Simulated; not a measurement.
# H2Cl, a composed functional: a self-consistent calculation at fixed positions

Program: an electronic-structure code (development build), plane waves with its own PAW datasets. The cell is a known structure type with other elements put in, then strained and with its atoms displaced. It was generated, and needn't be a real material.

## Input

Lengths are in Å, energies in eV and positions fractional. Keys for the starting density, mixing and convergence are left out.

```yaml
crystal:
  lattice:
    - [0.001679, 2.611352, 2.618939]
    - [2.627327, -0.003292, 2.62391]
    - [2.627396, 2.616392, -0.003361]
  atoms:
    - { symbol: H, position: [0.309659, 0.216722, 0.281944] }
    - { symbol: H, position: [0.809322, 0.618145, 0.808452] }
    - { symbol: Cl, position: [0.984336, 0.940214, 0.014818] }
kpoints:
  mp_grid: { grid: [6, 6, 6], shift: [0.5, 0.0, 0.0] }
magnetization:
  spin_polarized: false
scf:
  occupations: { method: cold, width: 0.0531 }
  lower_state_search: "off"
hamiltonian:
  pseudopotentials: { kind: paw }
  xc: { exchange: { pbe: 0.82, rpw86: 0.18 }, correlation: pbe }
basis:
  ecutwfc: 420
```

## Result

- Free energy: -1111.0163 eV per cell, -370.3388 eV per atom (its zero depends on the PAW datasets)
- Energy extrapolated to zero smearing: -1111.0164 eV per cell
- Valence electrons: 9
- k-points at the start of the run: 108
- Spin: not polarised

Electrons near each atom are the smooth valence density's integral over a sphere (radii in Å: H 0.66, Cl 1.28). The spheres may overlap, only waves up to 11 Å⁻¹ are summed, and the values aren't ionic charges.

| Atom | Electrons |
|---|---|
| H 1 | 0.44 |
| H 2 | 0.44 |
| Cl 3 | 6.01 |

Long-wave Fourier components of the smooth valence density, as its integral over the cell times exp(-iG·r), in electrons:

| h k l | d, Å | Re | Im |
|---|---|---|---|
| 0 0 1 | 3.031 | 3.54 | -0.35 |
| 0 1 0 | 3.030 | 2.93 | 1.10 |
| 1 1 1 | 3.025 | 3.46 | 1.25 |
| 1 0 0 | 3.023 | 3.44 | 0.34 |
| 0 1 1 | 2.627 | 1.71 | 0.54 |
| 1 1 0 | 2.623 | 1.54 | 1.12 |
| 1 0 1 | 2.615 | 1.96 | 0.61 |
| 1 2 1 | 1.857 | 1.19 | 0.88 |
| 1 0 -1 | 1.855 | 1.55 | 0.14 |
| 0 1 -1 | 1.855 | 1.25 | 0.82 |
| 1 1 2 | 1.854 | 1.45 | 0.04 |
| 1 -1 0 | 1.853 | 1.31 | -0.69 |
| 2 1 1 | 1.849 | 1.35 | 0.17 |
| 0 1 2 | 1.583 | 0.43 | 0.06 |

This state isn't known to be the ground state.
